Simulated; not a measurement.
# Ti6Al2, PBE: a self-consistent calculation at fixed positions

Program: an electronic-structure code (development build), plane waves with its own PAW datasets. The cell is strained, with displaced atoms. It was generated, and needn't be a real material.

## Input

Lengths are in Å, energies in eV and positions fractional. Keys for the starting density, mixing and convergence are left out.

```yaml
crystal:
  lattice:
    - [2.985116, 5.148021, 0.065975]
    - [-2.896327, 5.096759, 0.099336]
    - [-0.026994, 0.077228, 4.788803]
  atoms:
    - { symbol: Ti, position: [0.843973, 0.325689, 0.239258] }
    - { symbol: Ti, position: [0.662617, 0.064402, 0.771196] }
    - { symbol: Ti, position: [0.824776, 0.856974, 0.234702] }
    - { symbol: Ti, position: [0.141963, 0.655322, 0.756407] }
    - { symbol: Ti, position: [0.34381, 0.816166, 0.232856] }
    - { symbol: Ti, position: [0.18118, 0.133529, 0.725104] }
    - { symbol: Al, position: [0.326439, 0.339534, 0.277884] }
    - { symbol: Al, position: [0.690889, 0.66009, 0.752344] }
kpoints:
  mp_grid: { grid: [4, 4, 4], shift: [0.5, 0.5, 0.5] }
magnetization:
  spin_polarized: false
scf:
  occupations: { method: fermi_dirac, width: 0.0683 }
  lower_state_search: "off"
hamiltonian:
  pseudopotentials: { kind: paw }
  xc: pbe
basis:
  ecutwfc: 420
```

## Result

- Free energy: -16073.0636 eV per cell, -2009.1329 eV per atom (its zero depends on the PAW datasets)
- Energy extrapolated to zero smearing: -16072.9855 eV per cell
- Valence electrons: 78
- k-points at the start of the run: 32
- Spin: not polarised

Electrons near each atom are the smooth valence density's integral over a sphere (radii in Å: Ti 1.40, Al 1.40). The spheres may overlap, only waves up to 11 Å⁻¹ are summed, and the values aren't ionic charges.

| Atom | Electrons |
|---|---|
| Ti 1 | 10.76 |
| Ti 2 | 11.12 |
| Ti 3 | 11.00 |
| Ti 4 | 10.88 |
| Ti 5 | 10.81 |
| Ti 6 | 10.87 |
| Al 7 | 2.16 |
| Al 8 | 2.37 |

Long-wave Fourier components of the smooth valence density, as its integral over the cell times exp(-iG·r), in electrons:

| h k l | d, Å | Re | Im |
|---|---|---|---|
| 1 0 0 | 5.139 | 8.23 | 0.69 |
| 1 1 0 | 5.120 | 1.50 | 2.32 |
| 0 1 0 | 5.061 | 13.9 | 4.96 |
| 0 0 1 | 4.787 | 2.54 | -0.02 |
| 1 1 1 | 3.554 | -12.6 | -5.19 |
| 0 1 1 | 3.524 | 8.04 | 5.60 |
| 1 0 1 | 3.513 | 11.7 | 3.12 |
| 1 0 -1 | 3.492 | -13.0 | 1.80 |
| 1 1 -1 | 3.441 | 14.3 | 8.87 |
| 0 1 -1 | 3.433 | -6.73 | -1.75 |
| 2 1 0 | 2.975 | -12.4 | -2.39 |
| 1 -1 0 | 2.940 | -12.2 | 4.87 |
| 1 2 0 | 2.930 | -17.8 | 5.05 |
| 2 0 0 | 2.569 | -17.2 | 0.19 |

This state isn't known to be the ground state.
